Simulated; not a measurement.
# NLi3, CAM-B3LYP: a self-consistent calculation at fixed positions

Program: an electronic-structure code (development build), plane waves with its own PAW datasets. The cell matches entry 1544904 of the Crystallography Open Database, at 1.049 times its volume per atom.

## Input

Lengths are in Å, energies in eV and positions fractional. Keys for the starting density, mixing and convergence are left out.

```yaml
crystal:
  lattice:
    - [1.855444, 3.213718, 0.0]
    - [-1.855444, 3.213718, 0.0]
    - [0.0, 0.0, 3.928339]
  atoms:
    - { symbol: "N", position: [0.0, 0.0, 0.0] }
    - { symbol: Li, position: [0.0, 0.0, 0.5] }
    - { symbol: Li, position: [0.33333, 0.33334, 0.0] }
    - { symbol: Li, position: [0.66667, 0.66666, 0.0] }
kpoints:
  mp_grid: { grid: [4, 4, 3], shift: [0, 0, 0] }
magnetization:
  spin_polarized: false
scf:
  occupations: { method: fermi_dirac }
hamiltonian:
  pseudopotentials: { kind: paw }
  xc: cam_b3lyp
basis:
  ecutwfc: 420
```

## Result

The hybrid ran on the mesh above. Its free energy and density were then corrected to a 6×6×5 mesh, by adding the change that a BLYP run showed between the two meshes.

- Free energy: -1001.4219 eV per cell, -250.3555 eV per atom (its zero depends on the PAW datasets)
- Valence electrons: 14
- k-points at the start of the run: 8
- Spin: not polarised

Electrons near each atom are the smooth valence density's integral over a sphere (radii in Å: N 1.02, Li 1.40). The spheres may overlap, only waves up to 11 Å⁻¹ are summed, and the values aren't ionic charges.

| Atom | Electrons |
|---|---|
| N 1 | 4.77 |
| Li 2 | 3.24 |
| Li 3 | 3.19 |
| Li 4 | 3.19 |

Long-wave Fourier components of the smooth valence density, as its integral over the cell times exp(-iG·r), in electrons:

| h k l | d, Å | Re | Im |
|---|---|---|---|
| 0 0 1 | 3.928 | 6.64 | 0.00 |
| 0 1 0 | 3.214 | 3.89 | 0.00 |
| 1 0 0 | 3.214 | 3.89 | 0.00 |
| 1 1 0 | 3.214 | 3.89 | 0.00 |
| 0 1 1 | 2.487 | -0.55 | 0.00 |
| 0 1 -1 | 2.487 | -0.55 | 0.00 |
| 1 0 1 | 2.487 | -0.55 | 0.00 |
| 1 0 -1 | 2.487 | -0.55 | 0.00 |
| 1 1 1 | 2.487 | -0.55 | 0.00 |
| 1 1 -1 | 2.487 | -0.55 | 0.00 |
| 0 0 2 | 1.964 | 6.32 | 0.00 |
| 1 -1 0 | 1.855 | 5.93 | 0.00 |
| 1 2 0 | 1.855 | 5.93 | 0.00 |
| 2 1 0 | 1.855 | 5.93 | 0.00 |

This state isn't known to be the ground state.
